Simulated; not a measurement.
# TiInAu2, PBE: a self-consistent calculation at fixed positions

Program: an electronic-structure code (development build), plane waves with its own PAW datasets. The cell is strained, with displaced atoms. It was generated, and needn't be a real material.

## Input

Lengths are in Å, energies in eV and positions fractional. Keys for the starting density, mixing and convergence are left out.

```yaml
crystal:
  lattice:
    - [0.003274, 3.273429, 3.268478]
    - [3.260995, 0.006664, 3.265088]
    - [3.263417, 3.272461, 0.004242]
  atoms:
    - { symbol: Ti, position: [0.491613, 0.502368, 0.503988] }
    - { symbol: In, position: [0.004339, 0.00399, 0.989678] }
    - { symbol: Au, position: [0.254791, 0.257977, 0.252454] }
    - { symbol: Au, position: [0.756023, 0.754732, 0.746977] }
kpoints:
  mp_grid: { grid: [5, 5, 5], shift: [0.0, 0.5, 0.0] }
magnetization:
  spin_polarized: false
scf:
  occupations: { method: fermi_dirac }
  lower_state_search: "off"
hamiltonian:
  pseudopotentials: { kind: paw }
  xc: pbe
basis:
  ecutwfc: 420
```

## Result

- Free energy: -34397.2679 eV per cell, -8599.3170 eV per atom (its zero depends on the PAW datasets)
- Energy extrapolated to zero smearing: -34397.2333 eV per cell
- Valence electrons: 63
- k-points at the start of the run: 63
- Spin: not polarised

Electrons near each atom are the smooth valence density's integral over a sphere (radii in Å: Ti 1.40, In 1.40, Au 1.40). The spheres may overlap, only waves up to 11 Å⁻¹ are summed, and the values aren't ionic charges.

| Atom | Electrons |
|---|---|
| Ti 1 | 10.81 |
| In 2 | 11.64 |
| Au 3 | 18.00 |
| Au 4 | 18.00 |

Long-wave Fourier components of the smooth valence density, as its integral over the cell times exp(-iG·r), in electrons:

| h k l | d, Å | Re | Im |
|---|---|---|---|
| 1 1 1 | 3.776 | 1.12 | -0.05 |
| 1 0 0 | 3.770 | 0.59 | -0.71 |
| 0 0 1 | 3.769 | -0.02 | 0.80 |
| 0 1 0 | 3.765 | 0.19 | -0.09 |
| 1 0 1 | 3.270 | -9.29 | 1.34 |
| 1 1 0 | 3.265 | -9.24 | 1.74 |
| 0 1 1 | 3.261 | -9.27 | 0.97 |
| 2 1 1 | 2.313 | 28.8 | -1.57 |
| 1 1 2 | 2.311 | 28.8 | -0.86 |
| 0 1 -1 | 2.308 | 28.8 | -1.18 |
| 1 2 1 | 2.307 | 28.7 | -2.04 |
| 1 -1 0 | 2.307 | 28.8 | 0.47 |
| 1 0 -1 | 2.307 | 28.8 | -0.71 |
| 2 1 2 | 1.973 | -0.59 | 0.09 |

This state isn't known to be the ground state.
